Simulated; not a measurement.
# PtSc, HSE06: a self-consistent calculation at fixed positions

Program: an electronic-structure code (development build), plane waves with its own PAW datasets. The cell is a known structure type with other elements put in, at an estimated volume. It was generated, and needn't be a real material.

## Input

Lengths are in Å, energies in eV and positions fractional. Keys for the starting density, mixing and convergence are left out.

```yaml
crystal:
  lattice:
    - [3.40949, 0.0, 0.0]
    - [0.0, 3.40949, 0.0]
    - [0.0, 0.0, 3.40949]
  atoms:
    - { symbol: Pt, position: [0.0, 0.0, 0.0] }
    - { symbol: Sc, position: [0.5, 0.5, 0.5] }
kpoints:
  mp_grid: { grid: [3, 3, 3], shift: [0, 0, 0] }
magnetization:
  spin_polarized: false
scf:
  occupations: { method: methfessel_paxton, width: 0.0912 }
hamiltonian:
  pseudopotentials: { kind: paw }
  xc: hse06
basis:
  ecutwfc: 420
```

## Result

The hybrid ran on the mesh above. Its free energy and density were then corrected to a 5×5×5 mesh, by adding the change that a PBE run showed between the two meshes.

- Free energy: -14663.6254 eV per cell, -7331.8127 eV per atom (its zero depends on the PAW datasets)
- Valence electrons: 29
- k-points at the start of the run: 4
- Spin: not polarised

Electrons near each atom are the smooth valence density's integral over a sphere (radii in Å: Pt 1.40, Sc 1.40). The spheres may overlap, only waves up to 11 Å⁻¹ are summed, and the values aren't ionic charges.

| Atom | Electrons |
|---|---|
| Pt 1 | 16.97 |
| Sc 2 | 9.36 |

Long-wave Fourier components of the smooth valence density, as its integral over the cell times exp(-iG·r), in electrons:

| h k l | d, Å | Re | Im |
|---|---|---|---|
| 0 0 1 | 3.409 | 5.30 | 0.00 |
| 0 1 0 | 3.409 | 5.30 | 0.00 |
| 1 0 0 | 3.409 | 5.30 | 0.00 |
| 0 1 1 | 2.411 | 13.5 | 0.00 |
| 0 1 -1 | 2.411 | 13.5 | 0.00 |
| 1 0 1 | 2.411 | 13.5 | 0.00 |
| 1 0 -1 | 2.411 | 13.5 | 0.00 |
| 1 1 0 | 2.411 | 13.5 | 0.00 |
| 1 -1 0 | 2.411 | 13.5 | 0.00 |
| 1 1 1 | 1.968 | 2.13 | 0.00 |
| 1 1 -1 | 1.968 | 2.13 | 0.00 |
| 1 -1 1 | 1.968 | 2.13 | 0.00 |
| 1 -1 -1 | 1.968 | 2.13 | 0.00 |
| 0 0 2 | 1.705 | 7.72 | 0.00 |

A later search on this cell and these settings reached a state 14 meV per atom lower, so the state above isn't the ground state.
